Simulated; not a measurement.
# Mg4Sn4La4, PBE: a self-consistent calculation at fixed positions

Program: an electronic-structure code (development build), plane waves with its own PAW datasets. The cell is a known structure type with other elements put in, then strained and with its atoms displaced. It was generated, and needn't be a real material.

## Input

Lengths are in Å, energies in eV and positions fractional. Keys for the starting density, mixing and convergence are left out.

```yaml
crystal:
  lattice:
    - [7.866055, 0.012368, 0.014679]
    - [0.007439, 4.748309, 0.015229]
    - [0.015702, 0.027084, 8.418079]
  atoms:
    - { symbol: Mg, position: [0.627638, 0.240423, 0.071733] }
    - { symbol: Mg, position: [0.853249, 0.773887, 0.551432] }
    - { symbol: Mg, position: [0.165709, 0.239673, 0.428604] }
    - { symbol: Mg, position: [0.351199, 0.750303, 0.926767] }
    - { symbol: Sn, position: [0.282095, 0.223019, 0.107059] }
    - { symbol: Sn, position: [0.209924, 0.749192, 0.597352] }
    - { symbol: Sn, position: [0.779685, 0.228974, 0.397931] }
    - { symbol: Sn, position: [0.718709, 0.736185, 0.883971] }
    - { symbol: La, position: [0.505189, 0.248487, 0.684753] }
    - { symbol: La, position: [0.986395, 0.763232, 0.202982] }
    - { symbol: La, position: [0.001269, 0.256681, 0.809241] }
    - { symbol: La, position: [0.48772, 0.730523, 0.310188] }
kpoints:
  mp_grid: { grid: [3, 4, 2], shift: [0.0, 0.5, 0.0] }
magnetization:
  spin_polarized: false
scf:
  occupations: { method: fermi_dirac }
  lower_state_search: "off"
hamiltonian:
  pseudopotentials: { kind: paw }
  xc: pbe
basis:
  ecutwfc: 420
```

## Result

- Free energy: -56798.6760 eV per cell, -4733.2230 eV per atom (its zero depends on the PAW datasets)
- Energy extrapolated to zero smearing: -56798.5145 eV per cell
- Valence electrons: 140
- k-points at the start of the run: 12
- Spin: not polarised

Electrons near each atom are the smooth valence density's integral over a sphere (radii in Å: Mg 1.40, Sn 1.40, La 1.40). The spheres may overlap, only waves up to 11 Å⁻¹ are summed, and the values aren't ionic charges.

| Atom | Electrons |
|---|---|
| Mg 1 | 9.02 |
| Mg 2 | 9.12 |
| Mg 3 | 9.07 |
| Mg 4 | 9.00 |
| Sn 5 | 12.45 |
| Sn 6 | 12.45 |
| Sn 7 | 12.47 |
| Sn 8 | 12.40 |
| La 9 | 8.24 |
| La 10 | 8.24 |
| La 11 | 8.21 |
| La 12 | 8.25 |

Long-wave Fourier components of the smooth valence density, as its integral over the cell times exp(-iG·r), in electrons:

| h k l | d, Å | Re | Im |
|---|---|---|---|
| 0 0 1 | 8.418 | -2.78 | -1.13 |
| 1 0 0 | 7.866 | -1.20 | -0.92 |
| 1 0 1 | 5.758 | -16.8 | -0.18 |
| 1 0 -1 | 5.737 | -14.5 | -0.83 |
| 0 1 0 | 4.748 | 4.18 | 0.09 |
| 0 0 2 | 4.209 | 12.8 | 2.45 |
| 0 1 1 | 4.147 | -16.6 | -3.70 |
| 0 1 -1 | 4.124 | 14.2 | 1.46 |
| 1 1 0 | 4.071 | 0.73 | 2.07 |
| 1 -1 0 | 4.059 | 2.56 | -2.54 |
| 2 0 0 | 3.933 | -22.1 | 0.72 |
| 1 0 2 | 3.717 | -17.8 | -0.08 |
| 1 0 -2 | 3.705 | 17.5 | -2.47 |
| 1 1 1 | 3.675 | -7.64 | -4.42 |

This state isn't known to be the ground state.
